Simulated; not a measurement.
# O4Ca4Cd4, r2SCAN: a self-consistent calculation at fixed positions

Program: an electronic-structure code (development build), plane waves with its own PAW datasets. The cell is a known structure type with other elements put in, at an estimated volume. It was generated, and needn't be a real material.

## Input

Lengths are in Å, energies in eV and positions fractional. Keys for the starting density, mixing and convergence are left out.

```yaml
crystal:
  lattice:
    - [0.0, 0.0, 5.172476]
    - [4.912191, -4.912191, 2.586238]
    - [4.912191, 4.912191, -2.586238]
  atoms:
    - { symbol: O, position: [0.75, 0.18, 0.18] }
    - { symbol: O, position: [0.07, 0.18, 0.82] }
    - { symbol: O, position: [0.75, 0.82, 0.82] }
    - { symbol: O, position: [0.43, 0.82, 0.18] }
    - { symbol: Ca, position: [0.25, 0.18, 0.18] }
    - { symbol: Ca, position: [0.57, 0.18, 0.82] }
    - { symbol: Ca, position: [0.25, 0.82, 0.82] }
    - { symbol: Ca, position: [0.93, 0.82, 0.18] }
    - { symbol: Cd, position: [0.897, 0.203, 0.497] }
    - { symbol: Cd, position: [0.9, 0.497, 0.797] }
    - { symbol: Cd, position: [0.603, 0.797, 0.503] }
    - { symbol: Cd, position: [0.6, 0.503, 0.203] }
kpoints:
  mp_grid: { grid: [4, 3, 3], shift: [0.5, 0.5, 0.5] }
magnetization:
  spin_polarized: false
scf:
  occupations: { method: fermi_dirac, width: 0.0586 }
  lower_state_search: "off"
hamiltonian:
  pseudopotentials: { kind: paw }
  xc: r2scan
basis:
  ecutwfc: 500
```

## Result

- Free energy: -42640.1293 eV per cell, -3553.3441 eV per atom (its zero depends on the PAW datasets)
- Energy extrapolated to zero smearing: -42640.1083 eV per cell
- Valence electrons: 144
- k-points at the start of the run: 18
- Spin: not polarised

Electrons near each atom are the smooth valence density's integral over a sphere (radii in Å: O 0.95, Ca 1.40, Cd 1.40). The spheres may overlap, only waves up to 11 Å⁻¹ are summed, and the values aren't ionic charges.

| Atom | Electrons |
|---|---|
| O 1 | 5.65 |
| O 2 | 5.65 |
| O 3 | 5.65 |
| O 4 | 5.65 |
| Ca 5 | 8.39 |
| Ca 6 | 8.39 |
| Ca 7 | 8.39 |
| Ca 8 | 8.39 |
| Cd 9 | 18.76 |
| Cd 10 | 18.76 |
| Cd 11 | 18.76 |
| Cd 12 | 18.76 |

Long-wave Fourier components of the smooth valence density, as its integral over the cell times exp(-iG·r), in electrons:

| h k l | d, Å | Re | Im |
|---|---|---|---|
| 0 0 1 | 6.947 | -1.55 | 0.00 |
| 0 1 0 | 6.947 | -1.55 | 0.00 |
| 0 1 1 | 4.912 | -10.3 | 0.00 |
| 0 1 -1 | 4.912 | -10.3 | 0.00 |
| 1 0 0 | 4.577 | 0.00 | 37.2 |
| 1 0 -1 | 4.577 | 0.00 | -37.2 |
| 1 1 0 | 4.577 | 0.00 | -37.2 |
| 1 1 -1 | 4.577 | 0.00 | 37.2 |
| 0 0 2 | 3.473 | -23.0 | 0.00 |
| 0 2 0 | 3.473 | -23.0 | 0.00 |
| 1 0 1 | 3.349 | 0.00 | 6.74 |
| 1 0 -2 | 3.349 | 0.00 | -7.86 |
| 1 1 1 | 3.349 | 0.00 | -7.86 |
| 1 1 -2 | 3.349 | 0.00 | 6.74 |

This state isn't known to be the ground state.
